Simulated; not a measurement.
# Cr4O6, r2SCAN: a self-consistent calculation at fixed positions

Program: an electronic-structure code (development build), plane waves with its own PAW datasets. The cell is strained, with displaced atoms. It was generated, and needn't be a real material.

## Input

Lengths are in Å, energies in eV and positions fractional. Keys for the starting density, mixing and convergence are left out.

```yaml
crystal:
  lattice:
    - [5.23475811, -0.00271246, 0.00348956]
    - [3.00030814, 4.34962395, -0.0073708]
    - [3.00438197, 1.57574484, 4.0450605]
  atoms:
    - { symbol: Cr, position: [0.15963303, 0.06975041, 0.11842249] }
    - { symbol: Cr, position: [0.42525853, 0.4182116, 0.36239175] }
    - { symbol: Cr, position: [0.87748877, 0.9005563, 0.89246396] }
    - { symbol: Cr, position: [0.59398959, 0.58201253, 0.5989688] }
    - { symbol: O, position: [0.72577731, 0.77864921, 0.23209817] }
    - { symbol: O, position: [0.26124017, 0.71867183, 0.77695772] }
    - { symbol: O, position: [0.79199571, 0.27554172, 0.68758731] }
    - { symbol: O, position: [0.30916072, 0.20497105, 0.77055733] }
    - { symbol: O, position: [0.7600053, 0.31362732, 0.15905651] }
    - { symbol: O, position: [0.27401198, 0.74683258, 0.25167043] }
kpoints:
  mp_grid: { grid: [5, 5, 5], shift: [0.5, 0.0, 0.0] }
magnetization:
  spin_polarized: false
scf:
  occupations: { method: gaussian, width: 0.1182 }
  lower_state_search: "off"
hamiltonian:
  pseudopotentials: { kind: paw }
  xc: r2scan
total_charge: -2
basis:
  ecutwfc: 500
```

## Result

- Free energy: -16875.7674 eV per cell, -1687.5767 eV per atom (its zero depends on the PAW datasets)
- Energy extrapolated to zero smearing: -16875.7485 eV per cell
- Valence electrons: 94
- k-points at the start of the run: 63
- Spin: not polarised

Electrons near each atom are the smooth valence density's integral over a sphere (radii in Å: Cr 1.40, O 0.95). The spheres may overlap, only waves up to 11 Å⁻¹ are summed, and the values aren't ionic charges.

| Atom | Electrons |
|---|---|
| Cr 1 | 19.37 |
| Cr 2 | 19.34 |
| Cr 3 | 18.72 |
| Cr 4 | 20.39 |
| O 5 | 6.78 |
| O 6 | 6.72 |
| O 7 | 7.04 |
| O 8 | 6.47 |
| O 9 | 6.51 |
| O 10 | 7.62 |

Long-wave Fourier components of the smooth valence density, as its integral over the cell times exp(-iG·r), in electrons:

| h k l | d, Å | Re | Im |
|---|---|---|---|
| 1 1 1 | 4.444 | -8.48 | 1.18 |
| 0 1 0 | 4.057 | -1.81 | 2.24 |
| 0 0 1 | 4.046 | 3.43 | -2.18 |
| 1 0 0 | 4.013 | -7.23 | -0.30 |
| 0 1 1 | 3.585 | 22.7 | 1.80 |
| 1 0 1 | 3.575 | 13.9 | 0.76 |
| 1 1 0 | 3.568 | 22.2 | -4.33 |
| 1 2 1 | 2.630 | -34.7 | -1.80 |
| 1 1 2 | 2.627 | -37.3 | -4.15 |
| 2 1 1 | 2.602 | -35.1 | 6.32 |
| 0 1 -1 | 2.455 | 23.8 | -0.27 |
| 1 -1 0 | 2.446 | 23.5 | -4.55 |
| 1 0 -1 | 2.439 | 24.5 | -4.58 |
| 1 2 2 | 2.266 | -2.45 | 2.52 |

This state isn't known to be the ground state.
